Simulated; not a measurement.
# Se3F6, PBE: a self-consistent calculation at fixed positions

Program: an electronic-structure code (development build), plane waves with its own PAW datasets. The cell is a known structure type with other elements put in, then strained and with its atoms displaced. It was generated, and needn't be a real material.

## Input

Lengths are in Å, energies in eV and positions fractional. Keys for the starting density, mixing and convergence are left out.

```yaml
crystal:
  lattice:
    - [2.929419, 4.902409, 0.119956]
    - [-3.078389, 4.988417, 0.06695]
    - [0.058199, 0.118481, 6.280471]
  atoms:
    - { symbol: Se, position: [0.522225, 0.504987, 0.994577] }
    - { symbol: Se, position: [0.503196, 0.012656, 0.344788] }
    - { symbol: Se, position: [0.997765, 0.496806, 0.644772] }
    - { symbol: F, position: [0.209951, 0.202817, 0.485772] }
    - { symbol: F, position: [0.802956, 0.400396, 0.836256] }
    - { symbol: F, position: [0.56808, 0.230396, 0.171068] }
    - { symbol: F, position: [0.795195, 0.813292, 0.494479] }
    - { symbol: F, position: [0.219558, 0.566175, 0.829974] }
    - { symbol: F, position: [0.423789, 0.793444, 0.160437] }
kpoints:
  mp_grid: { grid: [4, 4, 3], shift: [0.5, 0.0, 0.5] }
magnetization:
  spin_polarized: false
scf:
  occupations: { method: fermi_dirac }
  lower_state_search: "off"
hamiltonian:
  pseudopotentials: { kind: paw }
  xc: pbe
basis:
  ecutwfc: 420
```

## Result

- Free energy: -21237.7571 eV per cell, -2359.7508 eV per atom (its zero depends on the PAW datasets)
- Energy extrapolated to zero smearing: -21237.6910 eV per cell
- Valence electrons: 90
- k-points at the start of the run: 24
- Spin: not polarised

Electrons near each atom are the smooth valence density's integral over a sphere (radii in Å: Se 1.40, F 0.96). The spheres may overlap, only waves up to 11 Å⁻¹ are summed, and the values aren't ionic charges.

| Atom | Electrons |
|---|---|
| Se 1 | 16.26 |
| Se 2 | 16.26 |
| Se 3 | 15.76 |
| F 4 | 6.84 |
| F 5 | 6.87 |
| F 6 | 6.80 |
| F 7 | 6.77 |
| F 8 | 6.72 |
| F 9 | 6.76 |

Long-wave Fourier components of the smooth valence density, as its integral over the cell times exp(-iG·r), in electrons:

| h k l | d, Å | Re | Im |
|---|---|---|---|
| 0 0 1 | 6.276 | -2.50 | -0.77 |
| 0 1 0 | 5.201 | -17.8 | -2.37 |
| 1 0 0 | 5.065 | -18.1 | 1.73 |
| 1 1 0 | 4.941 | -17.4 | -0.75 |
| 0 1 1 | 4.012 | -20.2 | -31.0 |
| 1 0 1 | 4.012 | -20.2 | 32.9 |
| 0 1 -1 | 3.998 | -19.3 | 32.7 |
| 1 1 1 | 3.956 | 40.6 | -2.34 |
| 1 0 -1 | 3.875 | -19.8 | -30.1 |
| 1 1 -1 | 3.812 | 38.0 | -5.15 |
| 0 0 2 | 3.138 | 4.29 | 1.55 |
| 1 -1 0 | 3.002 | -14.3 | -0.65 |
| 1 2 0 | 2.925 | -15.7 | 3.24 |
| 2 1 0 | 2.852 | -14.4 | 1.89 |

This state isn't known to be the ground state.
